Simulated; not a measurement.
# P6Sr2CuW, PBE0: a self-consistent calculation at fixed positions

Program: an electronic-structure code (development build), plane waves with its own PAW datasets. The cell is a known structure type with other elements put in, then strained and with its atoms displaced. It was generated, and needn't be a real material.

## Input

Lengths are in Å, energies in eV and positions fractional. Keys for the starting density, mixing and convergence are left out.

```yaml
crystal:
  lattice:
    - [-0.107046, 6.107703, 0.033004]
    - [6.119423, -0.107046, 0.0216]
    - [2.989445, 2.974746, -4.701558]
  atoms:
    - { symbol: P, position: [0.262642, 0.262577, 0.52311] }
    - { symbol: P, position: [0.750583, 0.789199, 0.460205] }
    - { symbol: Sr, position: [0.751303, 0.255805, 0.485044] }
    - { symbol: Sr, position: [0.24691, 0.743082, 0.48499] }
    - { symbol: P, position: [0.352253, 0.198876, 0.980001] }
    - { symbol: P, position: [0.196239, 0.71278, 0.949156] }
    - { symbol: P, position: [0.728916, 0.795487, 0.980904] }
    - { symbol: P, position: [0.805181, 0.306224, 0.974017] }
    - { symbol: Cu, position: [0.509692, 0.468685, 0.03496] }
    - { symbol: W, position: [0.040796, 0.028408, 0.984262] }
kpoints:
  mp_grid: { grid: [2, 2, 3], shift: [0, 0, 0] }
magnetization:
  spin_polarized: false
scf:
  occupations: { method: fermi_dirac }
hamiltonian:
  pseudopotentials: { kind: paw }
  xc: pbe0
basis:
  ecutwfc: 420
```

## Result

The hybrid ran on the mesh above. Its free energy and density were then corrected to a 4×4×4 mesh, by adding the change that a PBE run showed between the two meshes.

- Free energy: -28635.1875 eV per cell, -2863.5187 eV per atom (its zero depends on the PAW datasets)
- Valence electrons: 83
- k-points at the start of the run: 8
- Spin: not polarised

Electrons near each atom are the smooth valence density's integral over a sphere (radii in Å: P 1.39, Sr 1.40, Cu 1.40, W 1.40). The spheres may overlap, only waves up to 11 Å⁻¹ are summed, and the values aren't ionic charges.

| Atom | Electrons |
|---|---|
| P 1 | 4.87 |
| P 2 | 4.59 |
| Sr 3 | 8.17 |
| Sr 4 | 8.22 |
| P 5 | 5.14 |
| P 6 | 4.69 |
| P 7 | 4.65 |
| P 8 | 4.92 |
| Cu 9 | 19.44 |
| W 10 | 13.51 |

Long-wave Fourier components of the smooth valence density, as its integral over the cell times exp(-iG·r), in electrons:

| h k l | d, Å | Re | Im |
|---|---|---|---|
| 1 0 0 | 5.155 | -6.72 | -1.15 |
| 0 1 0 | 5.153 | -5.89 | -5.26 |
| 0 1 1 | 5.119 | -5.17 | -0.71 |
| 1 0 1 | 5.103 | -3.93 | 3.95 |
| 0 0 1 | 4.729 | 19.6 | -1.85 |
| 1 -1 0 | 4.399 | 17.5 | -5.91 |
| 1 1 1 | 4.247 | 17.3 | -5.48 |
| 1 -1 -1 | 3.225 | 27.6 | -3.64 |
| 1 -1 1 | 3.216 | 26.5 | -8.16 |
| 1 1 0 | 3.180 | 27.1 | 0.38 |
| 1 1 2 | 3.140 | 26.0 | -2.92 |
| 0 2 1 | 3.058 | 28.8 | -0.23 |
| 2 0 1 | 3.052 | 28.5 | -6.74 |
| 1 0 -1 | 2.814 | -8.45 | -4.39 |

This state isn't known to be the ground state.
